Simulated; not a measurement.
# I6Cs2Pt, LDA: a self-consistent calculation at fixed positions

Program: an electronic-structure code (development build), plane waves with its own PAW datasets. The cell matches entry 1530777 of the Crystallography Open Database, at 1.031 times its volume per atom.

## Input

Lengths are in Å, energies in eV and positions fractional. Keys for the starting density, mixing and convergence are left out.

```yaml
crystal:
  lattice:
    - [0.0, 5.739105, 5.739105]
    - [5.739105, 0.0, 5.739105]
    - [5.739105, 5.739105, 0.0]
  atoms:
    - { symbol: I, position: [0.7647, 0.2353, 0.2353] }
    - { symbol: I, position: [0.2353, 0.7647, 0.2353] }
    - { symbol: I, position: [0.2353, 0.7647, 0.7647] }
    - { symbol: I, position: [0.7647, 0.2353, 0.7647] }
    - { symbol: I, position: [0.2353, 0.2353, 0.7647] }
    - { symbol: I, position: [0.7647, 0.7647, 0.2353] }
    - { symbol: Cs, position: [0.25, 0.25, 0.25] }
    - { symbol: Cs, position: [0.75, 0.75, 0.75] }
    - { symbol: Pt, position: [0.0, 0.0, 0.0] }
kpoints:
  mp_grid: { grid: [3, 3, 3], shift: [0.0, 0.0, 0.0] }
magnetization:
  spin_polarized: false
scf:
  occupations: { method: methfessel_paxton, width: 0.1724 }
  lower_state_search: "off"
hamiltonian:
  pseudopotentials: { kind: paw }
  xc: lda
basis:
  ecutwfc: 420
```

## Result

- Free energy: -67397.2387 eV per cell, -7488.5821 eV per atom (its zero depends on the PAW datasets)
- Energy extrapolated to zero smearing: -67397.2396 eV per cell
- Valence electrons: 138
- k-points at the start of the run: 4
- Spin: not polarised

Electrons near each atom are the smooth valence density's integral over a sphere (radii in Å: I 1.40, Cs 1.40, Pt 1.40). The spheres may overlap, only waves up to 11 Å⁻¹ are summed, and the values aren't ionic charges.

| Atom | Electrons |
|---|---|
| I 1 | 15.07 |
| I 2 | 15.07 |
| I 3 | 15.07 |
| I 4 | 15.07 |
| I 5 | 15.07 |
| I 6 | 15.07 |
| Cs 7 | 6.65 |
| Cs 8 | 6.65 |
| Pt 9 | 16.94 |

Long-wave Fourier components of the smooth valence density, as its integral over the cell times exp(-iG·r), in electrons:

| h k l | d, Å | Re | Im |
|---|---|---|---|
| 0 0 1 | 6.627 | 24.4 | 0.00 |
| 0 1 0 | 6.627 | 24.4 | 0.00 |
| 1 0 0 | 6.627 | 24.4 | 0.00 |
| 1 1 1 | 6.627 | 24.4 | 0.00 |
| 0 1 1 | 5.739 | 32.0 | 0.00 |
| 1 0 1 | 5.739 | 32.0 | 0.00 |
| 1 1 0 | 5.739 | 32.0 | 0.00 |
| 0 1 -1 | 4.058 | -1.56 | 0.00 |
| 1 0 -1 | 4.058 | -1.56 | 0.00 |
| 1 1 2 | 4.058 | -1.56 | 0.00 |
| 1 2 1 | 4.058 | -1.56 | 0.00 |
| 1 -1 0 | 4.058 | -1.56 | 0.00 |
| 2 1 1 | 4.058 | -1.56 | 0.00 |
| 0 1 2 | 3.461 | 10.1 | 0.00 |

This state isn't known to be the ground state.
